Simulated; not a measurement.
# ReLi2Pd, r2SCAN: a self-consistent calculation at fixed positions

Program: an electronic-structure code (development build), plane waves with its own PAW datasets. The cell is a known structure type with other elements put in, then strained and with its atoms displaced. It was generated, and needn't be a real material.

## Input

Lengths are in Å, energies in eV and positions fractional. Keys for the starting density, mixing and convergence are left out.

```yaml
crystal:
  lattice:
    - [-0.040078, 2.971379, 2.9522]
    - [2.948716, -0.002025, 2.914147]
    - [2.965454, 2.950064, -0.018763]
  atoms:
    - { symbol: Re, position: [0.005453, 0.989414, 0.968954] }
    - { symbol: Li, position: [0.291928, 0.215733, 0.252469] }
    - { symbol: Li, position: [0.523196, 0.486591, 0.518565] }
    - { symbol: Pd, position: [0.763396, 0.72024, 0.732852] }
kpoints:
  mp_grid: { grid: [5, 5, 5], shift: [0.5, 0.5, 0.5] }
magnetization:
  spin_polarized: false
scf:
  occupations: { method: fermi_dirac }
  lower_state_search: "off"
hamiltonian:
  pseudopotentials: { kind: paw }
  xc: r2scan
basis:
  ecutwfc: 500
```

## Result

- Free energy: -18274.8885 eV per cell, -4568.7221 eV per atom (its zero depends on the PAW datasets)
- Energy extrapolated to zero smearing: -18274.8077 eV per cell
- Valence electrons: 39
- k-points at the start of the run: 63
- Spin: not polarised

Electrons near each atom are the smooth valence density's integral over a sphere (radii in Å: Re 1.40, Li 1.40, Pd 1.40). The spheres may overlap, only waves up to 11 Å⁻¹ are summed, and the values aren't ionic charges.

| Atom | Electrons |
|---|---|
| Re 1 | 13.65 |
| Li 2 | 3.33 |
| Li 3 | 3.33 |
| Pd 4 | 17.64 |

Long-wave Fourier components of the smooth valence density, as its integral over the cell times exp(-iG·r), in electrons:

| h k l | d, Å | Re | Im |
|---|---|---|---|
| 1 0 0 | 3.457 | 7.89 | 10.8 |
| 0 0 1 | 3.424 | 5.69 | 12.7 |
| 0 1 0 | 3.398 | 5.29 | 10.9 |
| 1 1 1 | 3.395 | 9.81 | -7.91 |
| 0 1 1 | 2.977 | -3.09 | -1.67 |
| 1 0 1 | 2.962 | -3.44 | 1.08 |
| 1 1 0 | 2.942 | -3.28 | -0.94 |
| 1 0 -1 | 2.113 | 15.6 | -3.06 |
| 1 -1 0 | 2.108 | 15.4 | -3.67 |
| 2 1 1 | 2.094 | 15.5 | 0.96 |
| 1 1 2 | 2.091 | 14.9 | 3.90 |
| 0 1 -1 | 2.081 | 15.5 | 0.64 |
| 1 2 1 | 2.073 | 14.8 | 4.50 |
| 1 -1 -1 | 1.807 | 0.47 | -5.36 |

This state isn't known to be the ground state.
